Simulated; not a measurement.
# Rb2Fe4S6, a composed functional: a self-consistent calculation at fixed positions

Program: an electronic-structure code (development build), plane waves with its own PAW datasets. The cell is strained, with displaced atoms. It was generated, and needn't be a real material.

## Input

Lengths are in Å, energies in eV and positions fractional. Keys for the starting density, mixing and convergence are left out.

```yaml
crystal:
  lattice:
    - [4.671084, 5.585255, -0.161457]
    - [4.571553, -5.50363, 0.036617]
    - [0.073724, 0.095929, -5.295941]
  atoms:
    - { symbol: Rb, position: [0.672528, 0.332208, 0.743695] }
    - { symbol: Rb, position: [0.331463, 0.66321, 0.251434] }
    - { symbol: Fe, position: [0.855774, 0.850409, 0.0056] }
    - { symbol: Fe, position: [0.144955, 0.145131, 0.507053] }
    - { symbol: Fe, position: [0.150377, 0.147343, 0.988529] }
    - { symbol: Fe, position: [0.847862, 0.85504, 0.500835] }
    - { symbol: S, position: [0.115416, 0.873773, 0.745057] }
    - { symbol: S, position: [0.884079, 0.120335, 0.248059] }
    - { symbol: S, position: [0.615763, 0.832941, 0.756857] }
    - { symbol: S, position: [0.384726, 0.167183, 0.24667] }
    - { symbol: S, position: [0.839726, 0.612935, 0.256785] }
    - { symbol: S, position: [0.165478, 0.389341, 0.749422] }
kpoints:
  mp_grid: { grid: [3, 3, 4], shift: [0.0, 0.5, 0.0] }
magnetization:
  spin_polarized: false
scf:
  occupations: { method: fermi_dirac }
  lower_state_search: "off"
hamiltonian:
  pseudopotentials: { kind: paw }
  xc: { exchange: { pbe: 0.48, b88: 0.52 }, correlation: pbe }
basis:
  ecutwfc: 420
```

## Result

- Free energy: -29915.6357 eV per cell, -2492.9696 eV per atom (its zero depends on the PAW datasets)
- Energy extrapolated to zero smearing: -29915.4848 eV per cell
- Valence electrons: 118
- k-points at the start of the run: 19
- Spin: not polarised

Electrons near each atom are the smooth valence density's integral over a sphere (radii in Å: Rb 1.40, Fe 1.40, S 1.32). The spheres may overlap, only waves up to 11 Å⁻¹ are summed, and the values aren't ionic charges.

| Atom | Electrons |
|---|---|
| Rb 1 | 7.46 |
| Rb 2 | 7.46 |
| Fe 3 | 16.13 |
| Fe 4 | 16.14 |
| Fe 5 | 16.11 |
| Fe 6 | 16.21 |
| S 7 | 5.43 |
| S 8 | 5.43 |
| S 9 | 5.43 |
| S 10 | 5.38 |
| S 11 | 5.44 |
| S 12 | 5.45 |

Long-wave Fourier components of the smooth valence density, as its integral over the cell times exp(-iG·r), in electrons:

| h k l | d, Å | Re | Im |
|---|---|---|---|
| 1 0 0 | 7.157 | 33.8 | 0.08 |
| 0 1 0 | 7.038 | 33.0 | 0.19 |
| 1 -1 0 | 5.541 | 54.2 | 0.06 |
| 0 0 1 | 5.292 | -0.36 | 1.21 |
| 1 1 0 | 4.620 | -10.7 | 0.33 |
| 1 0 1 | 4.347 | -2.02 | -0.06 |
| 0 1 -1 | 4.234 | -4.45 | -0.57 |
| 0 1 1 | 4.225 | 4.22 | 0.86 |
| 1 0 -1 | 4.168 | 1.84 | -1.49 |
| 1 -1 1 | 3.897 | 2.21 | 0.07 |
| 1 -1 -1 | 3.761 | -1.93 | -1.58 |
| 2 0 0 | 3.578 | -21.2 | 0.18 |
| 1 1 1 | 3.527 | 1.12 | -0.01 |
| 0 2 0 | 3.519 | -20.4 | -0.24 |

This state isn't known to be the ground state.
